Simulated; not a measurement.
# HgCl5, a composed functional: a self-consistent calculation at fixed positions

Program: an electronic-structure code (development build), plane waves with its own PAW datasets. The system is an isolated atom, molecule or cluster in a periodic box.

## Input

Lengths are in Å, energies in eV and positions fractional. Keys for the starting density, mixing and convergence are left out.

```yaml
crystal:
  lattice:
    - [13.609681, 0.0, 0.0]
    - [0.0, 13.609681, 0.0]
    - [0.0, 0.0, 13.609681]
  atoms:
    - { symbol: Hg, position: [0.5, 0.5, 0.5] }
    - { symbol: Cl, position: [0.658728637, 0.5, 0.5] }
    - { symbol: Cl, position: [0.420635681, 0.637463032, 0.5] }
    - { symbol: Cl, position: [0.420635681, 0.362536968, 0.5] }
    - { symbol: Cl, position: [0.5, 0.5, 0.658728637] }
    - { symbol: Cl, position: [0.5, 0.5, 0.341271363] }
kpoints:
  mp_grid: { grid: [1, 1, 1], shift: [0.0, 0.0, 0.0] }
magnetization:
  spin_polarized: false
scf:
  occupations: { method: gaussian, width: 0.0148 }
  lower_state_search: "off"
hamiltonian:
  pseudopotentials: { kind: paw }
  xc: { exchange: r2scan, correlation: pbe }
basis:
  ecutwfc: 500
```

## Result

- Free energy: -19240.9448 eV per cell, -3206.8241 eV per atom (its zero depends on the PAW datasets)
- Energy extrapolated to zero smearing: -19240.9381 eV per cell
- Valence electrons: 55
- k-points at the start of the run: 1
- Spin: not polarised

Electrons near each atom are the smooth valence density's integral over a sphere (radii in Å: Hg 1.40, Cl 1.28). The spheres may overlap, only waves up to 11 Å⁻¹ are summed, and the values aren't ionic charges.

| Atom | Electrons |
|---|---|
| Hg 1 | 19.55 |
| Cl 2 | 6.32 |
| Cl 3 | 6.32 |
| Cl 4 | 6.32 |
| Cl 5 | 6.32 |
| Cl 6 | 6.32 |

Long-wave Fourier components of the smooth valence density, as its integral over the cell times exp(-iG·r), in electrons:

| h k l | d, Å | Re | Im |
|---|---|---|---|
| 0 0 1 | 13.610 | -47.0 | 0.00 |
| 0 1 0 | 13.610 | -48.5 | 0.00 |
| 1 0 0 | 13.610 | -48.5 | -0.78 |
| 0 1 1 | 9.623 | 41.0 | 0.00 |
| 0 1 -1 | 9.623 | 41.0 | 0.00 |
| 1 0 1 | 9.623 | 41.0 | 0.76 |
| 1 0 -1 | 9.623 | 41.0 | 0.76 |
| 1 1 0 | 9.623 | 42.9 | -1.43 |
| 1 -1 0 | 9.623 | 42.9 | -1.43 |
| 1 1 1 | 7.858 | -35.8 | 1.37 |
| 1 1 -1 | 7.858 | -35.8 | 1.37 |
| 1 -1 1 | 7.858 | -35.8 | 1.37 |
| 1 -1 -1 | 7.858 | -35.8 | 1.37 |
| 0 0 2 | 6.805 | 31.0 | 0.00 |

This state isn't known to be the ground state.
